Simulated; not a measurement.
# As2Ir2La2, a composed functional: a self-consistent calculation at fixed positions

Program: an electronic-structure code (development build), plane waves with its own PAW datasets. The cell is a known structure type with other elements put in, then strained and with its atoms displaced. It was generated, and needn't be a real material.

## Input

Lengths are in Å, energies in eV and positions fractional. Keys for the starting density, mixing and convergence are left out.

```yaml
crystal:
  lattice:
    - [-0.025267, 4.169589, 0.019999]
    - [4.263271, -0.025267, -0.012953]
    - [2.142127, 2.036456, -7.755586]
  atoms:
    - { symbol: As, position: [0.950227, 0.992269, 0.003959] }
    - { symbol: As, position: [0.781503, 0.210229, 0.508363] }
    - { symbol: Ir, position: [0.142059, 0.137254, 0.662244] }
    - { symbol: Ir, position: [0.912702, 0.43118, 0.163372] }
    - { symbol: La, position: [0.562026, 0.603397, 0.856308] }
    - { symbol: La, position: [0.320004, 0.849679, 0.336008] }
kpoints:
  mp_grid: { grid: [3, 3, 1], shift: [0, 0, 0] }
magnetization:
  spin_polarized: false
scf:
  occupations: { method: gaussian, width: 0.0133 }
hamiltonian:
  pseudopotentials: { kind: paw }
  xc: { preset: r2scan0, exx: 0.364 }
basis:
  ecutwfc: 500
```

## Result

The hybrid ran on the mesh above. Its free energy and density were then corrected to a 5×5×3 mesh, by adding the change that an r2SCAN run showed between the two meshes.

- Free energy: -46148.8757 eV per cell, -7691.4793 eV per atom (its zero depends on the PAW datasets)
- Valence electrons: 86
- k-points at the start of the run: 5
- Spin: not polarised

Electrons near each atom are the smooth valence density's integral over a sphere (radii in Å: As 1.40, Ir 1.40, La 1.40). The spheres may overlap, only waves up to 11 Å⁻¹ are summed, and the values aren't ionic charges.

| Atom | Electrons |
|---|---|
| As 1 | 14.40 |
| As 2 | 14.56 |
| Ir 3 | 16.27 |
| Ir 4 | 16.15 |
| La 5 | 8.11 |
| La 6 | 8.09 |

Long-wave Fourier components of the smooth valence density, as its integral over the cell times exp(-iG·r), in electrons:

| h k l | d, Å | Re | Im |
|---|---|---|---|
| 0 0 1 | 7.759 | 0.90 | -0.34 |
| 0 1 1 | 4.117 | -0.63 | 24.2 |
| 0 1 0 | 4.104 | 10.3 | -17.4 |
| 1 0 0 | 4.036 | 24.4 | 8.86 |
| 1 0 1 | 4.017 | 15.3 | 0.05 |
| 0 0 2 | 3.879 | 7.94 | -13.2 |
| 0 1 2 | 3.299 | -4.23 | -5.80 |
| 0 1 -1 | 3.280 | -9.14 | 3.30 |
| 1 0 -1 | 3.261 | 0.85 | 7.29 |
| 1 0 2 | 3.231 | 7.19 | -4.41 |
| 1 -1 0 | 2.999 | 0.64 | 5.81 |
| 1 1 1 | 2.963 | -1.28 | 7.00 |
| 1 -1 -1 | 2.807 | 14.1 | -21.9 |
| 1 -1 1 | 2.787 | 9.83 | 19.4 |

This state isn't known to be the ground state.
